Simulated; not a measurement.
# AuO2Ru2, a composed functional: a self-consistent calculation at fixed positions

Program: an electronic-structure code (development build), plane waves with its own PAW datasets. The cell is a known structure type with other elements put in, at an estimated volume. It was generated, and needn't be a real material.

## Input

Lengths are in Å, energies in eV and positions fractional. Keys for the starting density, mixing and convergence are left out.

```yaml
crystal:
  lattice:
    - [0.0, 3.331382, 0.0]
    - [3.331382, 0.0, 0.0]
    - [1.665691, 1.665691, -5.277499]
  atoms:
    - { symbol: Au, position: [0.0, 0.0, 0.0], spin: 0.0 }
    - { symbol: O, position: [0.25, 0.75, 0.5], spin: 0.0 }
    - { symbol: O, position: [0.75, 0.25, 0.5], spin: 0.0 }
    - { symbol: Ru, position: [0.34045, 0.34045, 0.3191], spin: 2.0 }
    - { symbol: Ru, position: [0.65955, 0.65955, 0.6809], spin: 2.0 }
kpoints:
  mp_grid: { grid: [6, 6, 4], shift: [0, 0, 0] }
magnetization:
  spin_polarized: true
scf:
  occupations: { method: cold, width: 0.044 }
hamiltonian:
  pseudopotentials: { kind: paw }
  xc:
    exchange: pbe
    correlation: pbe
    exx: { coeff: 0.226, omega: 0.253 }
basis:
  ecutwfc: 420
```

## Result

- Free energy: -26040.4021 eV per cell, -5208.0804 eV per atom (its zero depends on the PAW datasets)
- Energy extrapolated to zero smearing: -26040.4025 eV per cell
- Valence electrons: 63
- k-points at the start of the run: 47
- Spin: collinear, with every site's spin moment under 0.01 μB

Electrons near each atom are the smooth valence density's integral over a sphere (radii in Å: Au 1.40, O 0.95, Ru 1.40). The spheres may overlap, only waves up to 11 Å⁻¹ are summed, and the values aren't ionic charges.

| Atom | Electrons |
|---|---|
| Au 1 | 17.91 |
| O 2 | 5.98 |
| O 3 | 5.98 |
| Ru 4 | 15.93 |
| Ru 5 | 15.93 |

Long-wave Fourier components of the smooth valence density, as its integral over the cell times exp(-iG·r), in electrons:

| h k l | d, Å | Re | Im |
|---|---|---|---|
| 0 0 1 | 5.277 | -5.80 | 0.00 |
| 0 1 0 | 3.177 | 1.45 | 0.00 |
| 0 1 1 | 3.177 | 1.45 | 0.00 |
| 1 0 0 | 3.177 | 1.45 | 0.00 |
| 1 0 1 | 3.177 | 1.45 | 0.00 |
| 0 0 2 | 2.639 | 7.64 | 0.00 |
| 0 1 2 | 2.419 | 24.4 | 0.00 |
| 0 1 -1 | 2.419 | 24.4 | 0.00 |
| 1 0 2 | 2.419 | 24.4 | 0.00 |
| 1 0 -1 | 2.419 | 24.4 | 0.00 |
| 1 1 1 | 2.356 | 16.7 | 0.00 |
| 1 -1 0 | 2.356 | 16.7 | 0.00 |
| 1 1 0 | 2.151 | 8.97 | 0.00 |
| 1 1 2 | 2.151 | 8.97 | 0.00 |

This state isn't known to be the ground state.
